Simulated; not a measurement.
# Ru12B18, r2SCAN: a self-consistent calculation at fixed positions

Program: an electronic-structure code (development build), plane waves with its own PAW datasets. The cell is a slab in vacuum. It was generated, and needn't be a real material.

## Input

Lengths are in Å, energies in eV and positions fractional. Keys for the starting density, mixing and convergence are left out.

```yaml
crystal:
  lattice:
    - [12.401121, 0.0, 0.0]
    - [-0.111246, -2.809542, 0.0]
    - [0.0, 0.0, 23.49120433]
  atoms:
    - { symbol: Ru, position: [0.140314, 0.751239, 0.43142946] }
    - { symbol: Ru, position: [0.140989, 0.247209, 0.53393265] }
    - { symbol: Ru, position: [0.142449, 0.740773, 0.63792477] }
    - { symbol: Ru, position: [0.639753, 0.739531, 0.36228261] }
    - { symbol: Ru, position: [0.641245, 0.248903, 0.46558813] }
    - { symbol: Ru, position: [0.640738, 0.755644, 0.56936122] }
    - { symbol: Ru, position: [0.363239, 0.757525, 0.43019217] }
    - { symbol: Ru, position: [0.362994, 0.229105, 0.53354429] }
    - { symbol: Ru, position: [0.359426, 0.741225, 0.63668127] }
    - { symbol: Ru, position: [0.858772, 0.741384, 0.36322631] }
    - { symbol: Ru, position: [0.860994, 0.252933, 0.46603706] }
    - { symbol: Ru, position: [0.866929, 0.732465, 0.5689651] }
    - { symbol: B, position: [0.974172, 0.73087, 0.43145665] }
    - { symbol: B, position: [0.975643, 0.235269, 0.53397847] }
    - { symbol: B, position: [0.972408, 0.724088, 0.63518767] }
    - { symbol: B, position: [0.471977, 0.757445, 0.36394476] }
    - { symbol: B, position: [0.470452, 0.255243, 0.46599512] }
    - { symbol: B, position: [0.472719, 0.750084, 0.56953754] }
    - { symbol: B, position: [0.528988, 0.736421, 0.43266986] }
    - { symbol: B, position: [0.53145, 0.234016, 0.53447013] }
    - { symbol: B, position: [0.52993, 0.720452, 0.63816244] }
    - { symbol: B, position: [0.027053, 0.743144, 0.36183756] }
    - { symbol: B, position: [0.032123, 0.241375, 0.4646755] }
    - { symbol: B, position: [0.029105, 0.745194, 0.56950724] }
    - { symbol: B, position: [0.750368, 0.743904, 0.43236539] }
    - { symbol: B, position: [0.751611, 0.241936, 0.53366546] }
    - { symbol: B, position: [0.752172, 0.735735, 0.63515738] }
    - { symbol: B, position: [0.252854, 0.747713, 0.36306941] }
    - { symbol: B, position: [0.252398, 0.242666, 0.46530696] }
    - { symbol: B, position: [0.254995, 0.731258, 0.5702754] }
kpoints:
  mp_grid: { grid: [2, 6, 1], shift: [0.5, 0.5, 0.0] }
magnetization:
  spin_polarized: false
scf:
  occupations: { method: fermi_dirac, width: 0.0231 }
  lower_state_search: "off"
hamiltonian:
  pseudopotentials: { kind: paw }
  xc: r2scan
efield:
  axis: 3
  dipole_correction: true
basis:
  ecutwfc: 500
```

## Result

- Free energy: -73489.9028 eV per cell, -2449.6634 eV per atom (its zero depends on the PAW datasets)
- Energy extrapolated to zero smearing: -73489.8890 eV per cell
- Valence electrons: 246
- k-points at the start of the run: 6
- Spin: not polarised

Electrons near each atom are the smooth valence density's integral over a sphere (radii in Å: Ru 1.40, B 1.15). The spheres may overlap, only waves up to 11 Å⁻¹ are summed, and the values aren't ionic charges.

| Atom | Electrons |
|---|---|
| Ru 1 | 16.09 |
| Ru 2 | 16.08 |
| Ru 3 | 15.30 |
| Ru 4 | 15.30 |
| Ru 5 | 16.14 |
| Ru 6 | 16.08 |
| Ru 7 | 16.15 |
| Ru 8 | 16.15 |
| Ru 9 | 15.38 |
| Ru 10 | 15.32 |
| Ru 11 | 16.11 |
| Ru 12 | 16.15 |
| B 13 | 3.72 |
| B 14 | 3.78 |
| B 15 | 2.83 |
| B 16 | 2.77 |
| B 17 | 3.79 |
| B 18 | 3.71 |
| B 19 | 3.75 |
| B 20 | 3.72 |
| B 21 | 2.68 |
| B 22 | 2.68 |
| B 23 | 3.77 |
| B 24 | 3.82 |
| B 25 | 3.48 |
| B 26 | 3.40 |
| B 27 | 2.46 |
| B 28 | 2.44 |
| B 29 | 3.43 |
| B 30 | 3.47 |

Long-wave Fourier components of the smooth valence density, as its integral over the cell times exp(-iG·r), in electrons:

| h k l | d, Å | Re | Im |
|---|---|---|---|
| 0 0 1 | 23.491 | -206 | -0.05 |
| 1 0 0 | 12.391 | -0.16 | -0.29 |
| 0 0 2 | 11.746 | 110 | 0.08 |
| 1 0 1 | 10.960 | 22.2 | 0.53 |
| 1 0 -1 | 10.960 | -22.1 | -0.16 |
| 1 0 2 | 8.525 | -25.1 | -0.47 |
| 1 0 -2 | 8.525 | 25.4 | 0.54 |
| 0 0 3 | 7.830 | -16.4 | -0.11 |
| 1 0 3 | 6.620 | 6.15 | 0.26 |
| 1 0 -3 | 6.620 | -6.86 | -0.62 |
| 2 0 0 | 6.196 | -17.2 | 0.51 |
| 2 0 1 | 5.991 | 14.3 | -0.50 |
| 2 0 -1 | 5.991 | 14.2 | -0.64 |
| 0 0 4 | 5.873 | -32.1 | 0.22 |

This state isn't known to be the ground state.
